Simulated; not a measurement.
# O6Ba2MoCo, a composed functional: a self-consistent calculation at fixed positions

Program: an electronic-structure code (development build), plane waves with its own PAW datasets. The cell is disordered. It was generated, and needn't be a real material.

## Input

Lengths are in Å, energies in eV and positions fractional. Keys for the starting density, mixing and convergence are left out.

```yaml
crystal:
  lattice:
    - [3.787801, -0.132694, 3.616433]
    - [-0.197502, 6.137894, -1.35286]
    - [-1.81618, -0.122233, 4.633789]
  atoms:
    - { symbol: O, position: [0.530124, 0.293884, 0.132233] }
    - { symbol: O, position: [0.52442, 0.300747, 0.748819] }
    - { symbol: O, position: [0.922917, 0.723016, 0.708497] }
    - { symbol: O, position: [0.545679, 0.660826, 0.769397] }
    - { symbol: O, position: [0.141223, 0.69306, 0.873728] }
    - { symbol: O, position: [0.446259, 0.501635, 0.036091] }
    - { symbol: Ba, position: [0.005854, 0.153923, 0.987449] }
    - { symbol: Ba, position: [0.336775, 0.889428, 0.287751] }
    - { symbol: Mo, position: [0.770935, 0.604777, 0.283726] }
    - { symbol: Co, position: [0.942591, 0.395845, 0.576181] }
kpoints:
  mp_grid: { grid: [4, 3, 4], shift: [0.0, 0.5, 0.5] }
magnetization:
  spin_polarized: false
scf:
  occupations: { method: fermi_dirac }
  lower_state_search: "off"
hamiltonian:
  pseudopotentials: { kind: paw }
  xc:
    exchange: { pbe: { weight: 1.0, kappa: 1.21, mu: 0.2143 } }
    correlation: pbesol
basis:
  ecutwfc: 420
```

## Result

- Free energy: -25419.3997 eV per cell, -2541.9400 eV per atom (its zero depends on the PAW datasets)
- Energy extrapolated to zero smearing: -25419.2394 eV per cell
- Valence electrons: 87
- k-points at the start of the run: 24
- Spin: not polarised

Electrons near each atom are the smooth valence density's integral over a sphere (radii in Å: O 0.95, Ba 1.40, Mo 1.40, Co 1.39). The spheres may overlap, only waves up to 11 Å⁻¹ are summed, and the values aren't ionic charges.

| Atom | Electrons |
|---|---|
| O 1 | 5.56 |
| O 2 | 5.51 |
| O 3 | 5.55 |
| O 4 | 5.51 |
| O 5 | 5.51 |
| O 6 | 5.53 |
| Ba 7 | 7.50 |
| Ba 8 | 7.52 |
| Mo 9 | 12.44 |
| Co 10 | 16.52 |

Long-wave Fourier components of the smooth valence density, as its integral over the cell times exp(-iG·r), in electrons:

| h k l | d, Å | Re | Im |
|---|---|---|---|
| 0 1 0 | 6.094 | -26.5 | 1.14 |
| 1 0 0 | 4.808 | 5.89 | 10.3 |
| 0 0 1 | 4.552 | 0.68 | 5.28 |
| 1 0 1 | 4.106 | -12.0 | -0.46 |
| 1 -1 0 | 4.033 | -4.14 | -13.2 |
| 0 1 -1 | 3.947 | 4.36 | 6.19 |
| 1 -1 1 | 3.877 | 8.62 | -3.27 |
| 1 1 0 | 3.560 | -0.77 | -12.7 |
| 0 1 1 | 3.406 | 7.28 | -3.44 |
| 1 1 1 | 3.072 | 10.3 | 15.8 |
| 0 2 0 | 3.047 | -8.09 | 1.51 |
| 1 0 -1 | 2.843 | -14.4 | -15.8 |
| 1 -2 1 | 2.799 | 3.38 | 23.4 |
| 1 -2 0 | 2.736 | -2.12 | -2.13 |

This state isn't known to be the ground state.
